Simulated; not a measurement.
# NdNi2In, PBE: a self-consistent calculation at fixed positions

Program: an electronic-structure code (development build), plane waves with its own PAW datasets. The cell is a known structure type with other elements put in, then strained and with its atoms displaced. It was generated, and needn't be a real material.

## Input

Lengths are in Å, energies in eV and positions fractional. Keys for the starting density, mixing and convergence are left out.

```yaml
crystal:
  lattice:
    - [0.002984, 3.162813, 3.156153]
    - [3.204085, -0.041699, 3.200835]
    - [3.339627, 3.343038, -0.177241]
  atoms:
    - { symbol: Nd, position: [0.47043, 0.496228, 0.498862] }
    - { symbol: Ni, position: [0.234305, 0.21612, 0.274598] }
    - { symbol: Ni, position: [0.757325, 0.759034, 0.742273] }
    - { symbol: In, position: [0.007397, 0.003554, 0.005584] }
kpoints:
  mp_grid: { grid: [5, 5, 5], shift: [0.0, 0.5, 0.5] }
magnetization:
  spin_polarized: false
scf:
  occupations: { method: fermi_dirac }
  lower_state_search: "off"
hamiltonian:
  pseudopotentials: { kind: paw }
  xc: pbe
basis:
  ecutwfc: 420
```

## Result

- Free energy: -24607.9026 eV per cell, -6151.9756 eV per atom (its zero depends on the PAW datasets)
- Energy extrapolated to zero smearing: -24607.6449 eV per cell
- Valence electrons: 63
- k-points at the start of the run: 63
- Spin: not polarised

Electrons near each atom are the smooth valence density's integral over a sphere (radii in Å: Nd 1.40, Ni 1.38, In 1.40). The spheres may overlap, only waves up to 11 Å⁻¹ are summed, and the values aren't ionic charges.

| Atom | Electrons |
|---|---|
| Nd 1 | 11.77 |
| Ni 2 | 17.59 |
| Ni 3 | 17.57 |
| In 4 | 11.60 |

Long-wave Fourier components of the smooth valence density, as its integral over the cell times exp(-iG·r), in electrons:

| h k l | d, Å | Re | Im |
|---|---|---|---|
| 0 0 1 | 3.966 | -2.59 | -0.23 |
| 0 1 0 | 3.754 | 4.64 | -0.08 |
| 1 1 1 | 3.690 | -2.34 | -2.86 |
| 1 0 0 | 3.686 | 2.95 | -1.88 |
| 0 1 1 | 3.266 | -13.0 | -0.96 |
| 1 0 1 | 3.266 | -13.1 | 1.49 |
| 1 1 0 | 3.260 | -12.4 | -1.94 |
| 0 1 -1 | 2.388 | 33.5 | 3.19 |
| 1 1 2 | 2.357 | 33.8 | 0.15 |
| 1 0 -1 | 2.353 | 33.4 | 2.57 |
| 1 -1 0 | 2.264 | 32.6 | -0.67 |
| 1 2 1 | 2.264 | 31.7 | 3.17 |
| 2 1 1 | 2.234 | 31.5 | 2.49 |
| 1 0 2 | 2.037 | 4.39 | -1.45 |

This state isn't known to be the ground state.
